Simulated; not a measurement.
# O6K4B2Ga2, r2SCAN: a self-consistent calculation at fixed positions

Program: an electronic-structure code (development build), plane waves with its own PAW datasets. The cell is a known structure type with other elements put in, then strained and with its atoms displaced. It was generated, and needn't be a real material.

## Input

Lengths are in Å, energies in eV and positions fractional. Keys for the starting density, mixing and convergence are left out.

```yaml
crystal:
  lattice:
    - [4.576208, 3.177292, -0.007436]
    - [4.578507, -3.180604, -0.007987]
    - [1.68503, -0.001255, -7.497745]
  atoms:
    - { symbol: O, position: [0.911417, 0.58894, 0.912929] }
    - { symbol: O, position: [0.421171, 0.089361, 0.102248] }
    - { symbol: K, position: [0.016215, 0.984978, 0.979563] }
    - { symbol: B, position: [0.469701, 0.228722, 0.230507] }
    - { symbol: B, position: [0.763153, 0.54855, 0.778285] }
    - { symbol: Ga, position: [0.533532, 0.756411, 0.033231] }
    - { symbol: Ga, position: [0.249856, 0.440769, 0.957006] }
    - { symbol: K, position: [0.48586, 0.14008, 0.666527] }
    - { symbol: K, position: [0.85161, 0.475039, 0.314486] }
    - { symbol: O, position: [0.487767, 0.65486, 0.788595] }
    - { symbol: O, position: [0.348601, 0.494635, 0.241085] }
    - { symbol: O, position: [0.674623, 0.109495, 0.332057] }
    - { symbol: O, position: [0.937466, 0.329008, 0.6482] }
    - { symbol: K, position: [0.181071, 0.80649, 0.507878] }
kpoints:
  mp_grid: { grid: [4, 4, 3], shift: [0.0, 0.0, 0.5] }
magnetization:
  spin_polarized: false
scf:
  occupations: { method: fermi_dirac }
  lower_state_search: "off"
hamiltonian:
  pseudopotentials: { kind: paw }
  xc: r2scan
basis:
  ecutwfc: 500
```

## Result

- Free energy: -17478.0435 eV per cell, -1248.4317 eV per atom (its zero depends on the PAW datasets)
- Energy extrapolated to zero smearing: -17478.0374 eV per cell
- Valence electrons: 104
- k-points at the start of the run: 26
- Spin: not polarised

Electrons near each atom are the smooth valence density's integral over a sphere (radii in Å: O 0.95, K 1.40, B 1.15, Ga 1.40). The spheres may overlap, only waves up to 11 Å⁻¹ are summed, and the values aren't ionic charges.

| Atom | Electrons |
|---|---|
| O 1 | 5.85 |
| O 2 | 5.88 |
| K 3 | 7.93 |
| B 4 | 4.79 |
| B 5 | 3.87 |
| Ga 6 | 12.50 |
| Ga 7 | 12.52 |
| K 8 | 7.92 |
| K 9 | 7.93 |
| O 10 | 5.83 |
| O 11 | 5.81 |
| O 12 | 5.82 |
| O 13 | 5.62 |
| K 14 | 7.82 |

Long-wave Fourier components of the smooth valence density, as its integral over the cell times exp(-iG·r), in electrons:

| h k l | d, Å | Re | Im |
|---|---|---|---|
| 0 0 1 | 7.495 | 21.9 | 0.59 |
| 0 1 0 | 5.181 | -11.9 | 2.17 |
| 1 0 0 | 5.177 | -12.1 | -6.74 |
| 0 1 1 | 4.543 | -9.36 | 7.40 |
| 1 0 1 | 4.540 | -5.57 | -2.95 |
| 1 1 0 | 4.464 | -6.19 | -0.43 |
| 1 1 1 | 4.273 | -4.16 | -2.52 |
| 0 1 -1 | 4.027 | -3.84 | 12.2 |
| 1 0 -1 | 4.026 | -10.5 | -13.0 |
| 0 0 2 | 3.747 | 9.42 | 2.26 |
| 1 1 -1 | 3.510 | -16.7 | 0.32 |
| 1 1 2 | 3.245 | -6.23 | 3.38 |
| 0 1 2 | 3.240 | 2.70 | 1.07 |
| 1 0 2 | 3.239 | 2.80 | -1.61 |

This state isn't known to be the ground state.
